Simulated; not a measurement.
# CH4, a composed functional: a self-consistent calculation at fixed positions

Program: an electronic-structure code (development build), plane waves with its own PAW datasets. The system is an isolated atom, molecule or cluster in a periodic box.

## Input

Lengths are in Å, energies in eV and positions fractional. Keys for the starting density, mixing and convergence are left out.

```yaml
crystal:
  lattice:
    - [11.574818, 0.0, 0.0]
    - [0.0, 11.497224, 0.0]
    - [0.0, 0.0, 11.642074]
  atoms:
    - { symbol: C, position: [0.495939512, 0.509245554, 0.501595298] }
    - { symbol: H, position: [0.447672043, 0.560511986, 0.566185468] }
    - { symbol: H, position: [0.56366478, 0.467872603, 0.539883087] }
    - { symbol: H, position: [0.514597578, 0.560719999, 0.433814532] }
    - { symbol: H, position: [0.43633522, 0.439280001, 0.472625149] }
kpoints:
  mp_grid: { grid: [1, 1, 1], shift: [0.0, 0.0, 0.0] }
magnetization:
  spin_polarized: false
scf:
  occupations: { method: cold, width: 0.0324 }
  lower_state_search: "off"
hamiltonian:
  pseudopotentials: { kind: paw }
  xc: { exchange: slater, correlation: pbe }
basis:
  ecutwfc: 420
```

## Result

- Free energy: -298.0199 eV per cell, -59.6040 eV per atom (its zero depends on the PAW datasets)
- Energy extrapolated to zero smearing: -298.0199 eV per cell
- Valence electrons: 8
- k-points at the start of the run: 1
- Spin: not polarised

Electrons near each atom are the smooth valence density's integral over a sphere (radii in Å: C 1.06, H 0.66). The spheres may overlap, only waves up to 11 Å⁻¹ are summed, and the values aren't ionic charges.

| Atom | Electrons |
|---|---|
| C 1 | 4.72 |
| H 2 | 0.83 |
| H 3 | 0.94 |
| H 4 | 0.95 |
| H 5 | 0.82 |

Long-wave Fourier components of the smooth valence density, as its integral over the cell times exp(-iG·r), in electrons:

| h k l | d, Å | Re | Im |
|---|---|---|---|
| 0 0 1 | 11.642 | -7.54 | 0.11 |
| 1 0 0 | 11.575 | -7.53 | -0.32 |
| 0 1 0 | 11.497 | -7.51 | 0.39 |
| 1 0 1 | 8.208 | 7.11 | 0.21 |
| 1 0 -1 | 8.208 | 7.10 | 0.38 |
| 0 1 1 | 8.181 | 7.07 | -0.45 |
| 0 1 -1 | 8.181 | 7.11 | -0.23 |
| 1 1 0 | 8.157 | 7.10 | -0.12 |
| 1 -1 0 | 8.157 | 7.07 | 0.67 |
| 1 1 1 | 6.681 | -6.69 | 0.26 |
| 1 1 -1 | 6.681 | -6.71 | -0.08 |
| 1 -1 1 | 6.681 | -6.69 | -0.59 |
| 1 -1 -1 | 6.681 | -6.66 | -0.61 |
| 0 0 2 | 5.821 | 6.33 | -0.19 |

This state isn't known to be the ground state.
